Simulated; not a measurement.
# OCBN2AsH4, a composed functional: a self-consistent calculation at fixed positions

Program: an electronic-structure code (development build), plane waves with its own PAW datasets. The system is an isolated atom, molecule or cluster in a periodic box.

## Input

Lengths are in Å, energies in eV and positions fractional. Keys for the starting density, mixing and convergence are left out.

```yaml
crystal:
  lattice:
    - [10.362555, 0.0, 0.0]
    - [0.0, 12.027411, 0.0]
    - [0.0, 0.0, 10.076488]
  atoms:
    - { symbol: O, position: [0.65966265, 0.293227223, 0.650000624] }
    - { symbol: C, position: [0.604752114, 0.381110415, 0.644107512] }
    - { symbol: B, position: [0.546666865, 0.487886863, 0.631348434] }
    - { symbol: "N", position: [0.488701192, 0.599582654, 0.623122254] }
    - { symbol: As, position: [0.343067128, 0.585341167, 0.497845617] }
    - { symbol: "N", position: [0.45115976, 0.535331489, 0.352088048] }
    - { symbol: H, position: [0.554236774, 0.656989158, 0.576944326] }
    - { symbol: H, position: [0.34033735, 0.706772777, 0.451406523] }
    - { symbol: H, position: [0.438843882, 0.450590115, 0.349999376] }
    - { symbol: H, position: [0.545200772, 0.54580104, 0.380624254] }
kpoints:
  mp_grid: { grid: [1, 1, 1], shift: [0.0, 0.0, 0.0] }
magnetization:
  spin_polarized: false
scf:
  occupations: { method: gaussian, width: 0.0925 }
  lower_state_search: "off"
hamiltonian:
  pseudopotentials: { kind: paw }
  xc: { exchange: r2scan, correlation: pbesol }
basis:
  ecutwfc: 500
```

## Result

- Free energy: -6681.9963 eV per cell, -668.1996 eV per atom (its zero depends on the PAW datasets)
- Energy extrapolated to zero smearing: -6681.9963 eV per cell
- Valence electrons: 42
- k-points at the start of the run: 1
- Spin: not polarised

Electrons near each atom are the smooth valence density's integral over a sphere (radii in Å: O 0.95, C 1.06, B 1.15, N 1.02, As 1.40, H 0.66). The spheres may overlap, only waves up to 11 Å⁻¹ are summed, and the values aren't ionic charges.

| Atom | Electrons |
|---|---|
| O 1 | 5.92 |
| C 2 | 4.86 |
| B 3 | 3.56 |
| N 4 | 5.18 |
| As 5 | 14.38 |
| N 6 | 5.29 |
| H 7 | 0.86 |
| H 8 | 0.72 |
| H 9 | 0.95 |
| H 10 | 0.96 |

Long-wave Fourier components of the smooth valence density, as its integral over the cell times exp(-iG·r), in electrons:

| h k l | d, Å | Re | Im |
|---|---|---|---|
| 0 1 0 | 12.027 | -31.0 | 4.46 |
| 1 0 0 | 10.363 | -29.4 | -6.32 |
| 0 0 1 | 10.076 | -31.2 | 7.90 |
| 1 1 0 | 7.851 | 35.6 | 4.37 |
| 1 -1 0 | 7.851 | 9.42 | 12.0 |
| 0 1 1 | 7.724 | 29.1 | -9.12 |
| 0 1 -1 | 7.724 | 18.0 | -3.22 |
| 1 0 1 | 7.224 | 13.3 | 3.30 |
| 1 0 -1 | 7.224 | 28.8 | 13.4 |
| 1 1 1 | 6.193 | -25.0 | 2.20 |
| 1 1 -1 | 6.193 | -27.6 | -10.6 |
| 1 -1 1 | 6.193 | 0.50 | -15.3 |
| 1 -1 -1 | 6.193 | -13.0 | -10.3 |
| 0 2 0 | 6.014 | 10.1 | -12.6 |

This state isn't known to be the ground state.
